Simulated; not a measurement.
# IrF6Ba, a composed functional: a self-consistent calculation at fixed positions

Program: an electronic-structure code (development build), plane waves with its own PAW datasets. The cell is strained, with displaced atoms. It was generated, and needn't be a real material.

## Input

Lengths are in Å, energies in eV and positions fractional. Keys for the starting density, mixing and convergence are left out.

```yaml
crystal:
  lattice:
    - [3.675396, 1.852755, 2.350548]
    - [-3.858945, 2.067606, 2.4412]
    - [0.094292, -4.144554, 2.593076]
  atoms:
    - { symbol: Ir, position: [0.984595, 0.018146, 0.005782] }
    - { symbol: F, position: [0.233186, 0.328112, 0.941557] }
    - { symbol: F, position: [0.930767, 0.228927, 0.331358] }
    - { symbol: F, position: [0.316805, 0.944128, 0.24077] }
    - { symbol: F, position: [0.757286, 0.678718, 0.080966] }
    - { symbol: F, position: [0.06767, 0.788474, 0.690624] }
    - { symbol: F, position: [0.661212, 0.07751, 0.759744] }
    - { symbol: Ba, position: [0.500233, 0.501437, 0.500111] }
kpoints:
  mp_grid: { grid: [4, 4, 4], shift: [0.0, 0.0, 0.0] }
magnetization:
  spin_polarized: false
scf:
  occupations: { method: tetrahedron }
  lower_state_search: "off"
hamiltonian:
  pseudopotentials: { kind: paw }
  xc: { exchange: { rpbe: 0.53, rpw86: 0.47 }, correlation: pbe }
basis:
  ecutwfc: 420
```

## Result

- Free energy: -22837.9152 eV per cell, -2854.7394 eV per atom (its zero depends on the PAW datasets)
- Valence electrons: 69
- k-points at the start of the run: 36
- Spin: not polarised

Electrons near each atom are the smooth valence density's integral over a sphere (radii in Å: Ir 1.40, F 0.96, Ba 1.40). The spheres may overlap, only waves up to 11 Å⁻¹ are summed, and the values aren't ionic charges.

| Atom | Electrons |
|---|---|
| Ir 1 | 16.79 |
| F 2 | 6.80 |
| F 3 | 6.78 |
| F 4 | 6.70 |
| F 5 | 6.76 |
| F 6 | 6.74 |
| F 7 | 6.71 |
| Ba 8 | 7.31 |

Long-wave Fourier components of the smooth valence density, as its integral over the cell times exp(-iG·r), in electrons:

| h k l | d, Å | Re | Im |
|---|---|---|---|
| 0 1 0 | 4.882 | 15.3 | -2.22 |
| 0 0 1 | 4.848 | 13.9 | -0.92 |
| 1 0 0 | 4.636 | 13.5 | 0.94 |
| 1 -1 0 | 3.761 | 14.0 | 1.48 |
| 0 1 -1 | 3.665 | 12.0 | -0.96 |
| 1 0 -1 | 3.485 | 12.1 | 1.08 |
| 0 1 1 | 3.252 | 8.20 | -0.56 |
| 1 0 1 | 3.231 | 9.34 | -0.28 |
| 1 1 0 | 3.068 | 8.92 | -0.61 |
| 1 -1 1 | 3.016 | 15.7 | 0.47 |
| 1 -1 -1 | 2.929 | 14.3 | 3.39 |
| 1 1 -1 | 2.752 | 14.4 | -0.25 |
| 1 1 1 | 2.457 | -23.0 | 1.34 |
| 0 2 0 | 2.441 | 1.60 | -1.48 |

This state isn't known to be the ground state.
